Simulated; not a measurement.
# O6Bi2Ag2, r2SCANh: a self-consistent calculation at fixed positions

Program: an electronic-structure code (development build), plane waves with its own PAW datasets. The cell is strained, with displaced atoms. It was generated, and needn't be a real material.

## Input

Lengths are in Å, energies in eV and positions fractional. Keys for the starting density, mixing and convergence are left out.

```yaml
crystal:
  lattice:
    - [5.465405, 0.028128, 0.029643]
    - [-2.708342, 4.716076, -0.023345]
    - [0.011993, -3.162797, 5.194798]
  atoms:
    - { symbol: O, position: [0.558078, 0.473299, 0.767854] }
    - { symbol: O, position: [0.319974, 0.849369, 0.802875] }
    - { symbol: O, position: [0.932991, 0.218462, 0.776777] }
    - { symbol: O, position: [0.463183, 0.533328, 0.230106] }
    - { symbol: O, position: [0.682033, 0.142349, 0.205301] }
    - { symbol: O, position: [0.086096, 0.756097, 0.225452] }
    - { symbol: Bi, position: [0.336018, 0.665106, 0.014995] }
    - { symbol: Bi, position: [0.65795, 0.313176, 0.995524] }
    - { symbol: Ag, position: [0.137346, 0.255971, 0.407074] }
    - { symbol: Ag, position: [0.873808, 0.733071, 0.605299] }
kpoints:
  mp_grid: { grid: [2, 3, 2], shift: [0, 0, 0] }
magnetization:
  spin_polarized: false
scf:
  occupations: { method: fermi_dirac }
hamiltonian:
  pseudopotentials: { kind: paw }
  xc: r2scanh
basis:
  ecutwfc: 500
```

## Result

The hybrid ran on the mesh above. Its free energy and density were then corrected to a 4×5×4 mesh, by adding the change that an r2SCAN run showed between the two meshes.

- Free energy: -43427.1157 eV per cell, -4342.7116 eV per atom (its zero depends on the PAW datasets)
- Valence electrons: 104
- k-points at the start of the run: 8
- Spin: not polarised

Electrons near each atom are the smooth valence density's integral over a sphere (radii in Å: O 0.95, Bi 1.40, Ag 1.40). The spheres may overlap, only waves up to 11 Å⁻¹ are summed, and the values aren't ionic charges.

| Atom | Electrons |
|---|---|
| O 1 | 5.68 |
| O 2 | 5.84 |
| O 3 | 5.73 |
| O 4 | 5.75 |
| O 5 | 5.85 |
| O 6 | 5.77 |
| Bi 7 | 13.53 |
| Bi 8 | 13.45 |
| Ag 9 | 17.93 |
| Ag 10 | 18.01 |

Long-wave Fourier components of the smooth valence density, as the integral over the cell of the density times exp(-iG·r), in electrons:

| h k l | d, Å | Re | Im |
|---|---|---|---|
| 0 0 1 | 5.189 | 2.70 | 0.20 |
| 1 0 0 | 4.556 | 4.61 | -0.81 |
| 0 1 -1 | 4.530 | 5.89 | 0.11 |
| 1 -1 0 | 4.495 | 5.55 | -0.50 |
| 1 -1 1 | 4.051 | -18.3 | 2.50 |
| 1 0 -1 | 4.043 | -15.3 | -1.15 |
| 0 1 0 | 4.035 | -13.7 | -0.21 |
| 1 0 1 | 3.022 | -33.8 | 2.18 |
| 0 1 -2 | 3.011 | -29.0 | -4.56 |
| 1 -1 -1 | 2.984 | -33.6 | 0.09 |
| 1 1 -1 | 2.744 | 25.7 | 2.16 |
| 2 -1 0 | 2.732 | 27.3 | -1.06 |
| 1 -2 1 | 2.719 | 24.6 | -4.87 |
| 1 -1 2 | 2.611 | -14.3 | 1.75 |

This state isn't known to be the ground state.
